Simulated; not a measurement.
# B4K4Ca2, r2SCAN: a self-consistent calculation at fixed positions

Program: an electronic-structure code (development build), plane waves with its own PAW datasets. The cell is a known structure type with other elements put in, at an estimated volume. It was generated, and needn't be a real material.

## Input

Lengths are in Å, energies in eV and positions fractional. Keys for the starting density, mixing and convergence are left out.

```yaml
crystal:
  lattice:
    - [0.0, 5.567582, 3.534696]
    - [0.0, -5.567582, 3.534696]
    - [6.451707, 0.0, -3.534696]
  atoms:
    - { symbol: B, position: [0.3202, 0.6798, 0.0] }
    - { symbol: B, position: [0.6798, 0.3202, 0.0] }
    - { symbol: B, position: [0.4298, 0.5702, 0.5] }
    - { symbol: B, position: [0.0702, 0.9298, 0.5] }
    - { symbol: K, position: [0.371, 0.371, 0.742] }
    - { symbol: K, position: [0.629, 0.629, 0.258] }
    - { symbol: K, position: [0.379, 0.879, 0.758] }
    - { symbol: K, position: [0.121, 0.621, 0.242] }
    - { symbol: Ca, position: [0.0, 0.0, 0.0] }
    - { symbol: Ca, position: [0.75, 0.25, 0.5] }
kpoints:
  mp_grid: { grid: [4, 4, 3], shift: [0.5, 0.5, 0.5] }
magnetization:
  spin_polarized: false
scf:
  occupations: { method: gaussian, width: 0.0656 }
  lower_state_search: "off"
hamiltonian:
  pseudopotentials: { kind: paw }
  xc: r2scan
basis:
  ecutwfc: 500
```

## Result

- Free energy: -10418.9279 eV per cell, -1041.8928 eV per atom (its zero depends on the PAW datasets)
- Energy extrapolated to zero smearing: -10418.9125 eV per cell
- Valence electrons: 68
- k-points at the start of the run: 16
- Spin: not polarised

Electrons near each atom are the smooth valence density's integral over a sphere (radii in Å: B 1.15, K 1.40, Ca 1.40). The spheres may overlap, only waves up to 11 Å⁻¹ are summed, and the values aren't ionic charges.

| Atom | Electrons |
|---|---|
| B 1 | 2.24 |
| B 2 | 2.24 |
| B 3 | 2.24 |
| B 4 | 2.24 |
| K 5 | 8.10 |
| K 6 | 8.10 |
| K 7 | 8.10 |
| K 8 | 8.10 |
| Ca 9 | 8.22 |
| Ca 10 | 8.22 |

Long-wave Fourier components of the smooth valence density, as its integral over the cell times exp(-iG·r), in electrons:

| h k l | d, Å | Re | Im |
|---|---|---|---|
| 0 1 0 | 5.417 | -4.16 | 4.16 |
| 0 1 -1 | 5.417 | -4.16 | -4.16 |
| 1 0 0 | 5.417 | -4.16 | -4.16 |
| 1 0 -1 | 5.417 | -4.16 | 4.16 |
| 1 -1 1 | 4.215 | 7.17 | 0.00 |
| 1 -1 -1 | 4.215 | 7.17 | 0.00 |
| 0 1 1 | 3.489 | 13.1 | 13.1 |
| 0 1 -2 | 3.489 | 13.1 | -13.1 |
| 1 0 1 | 3.489 | 13.1 | -13.1 |
| 1 0 -2 | 3.489 | 13.1 | 13.1 |
| 0 0 2 | 3.226 | -3.70 | 0.00 |
| 1 -2 0 | 3.185 | 1.19 | -1.19 |
| 1 -2 1 | 3.185 | 1.20 | 1.20 |
| 2 -1 0 | 3.185 | 1.19 | -1.19 |

This state isn't known to be the ground state.
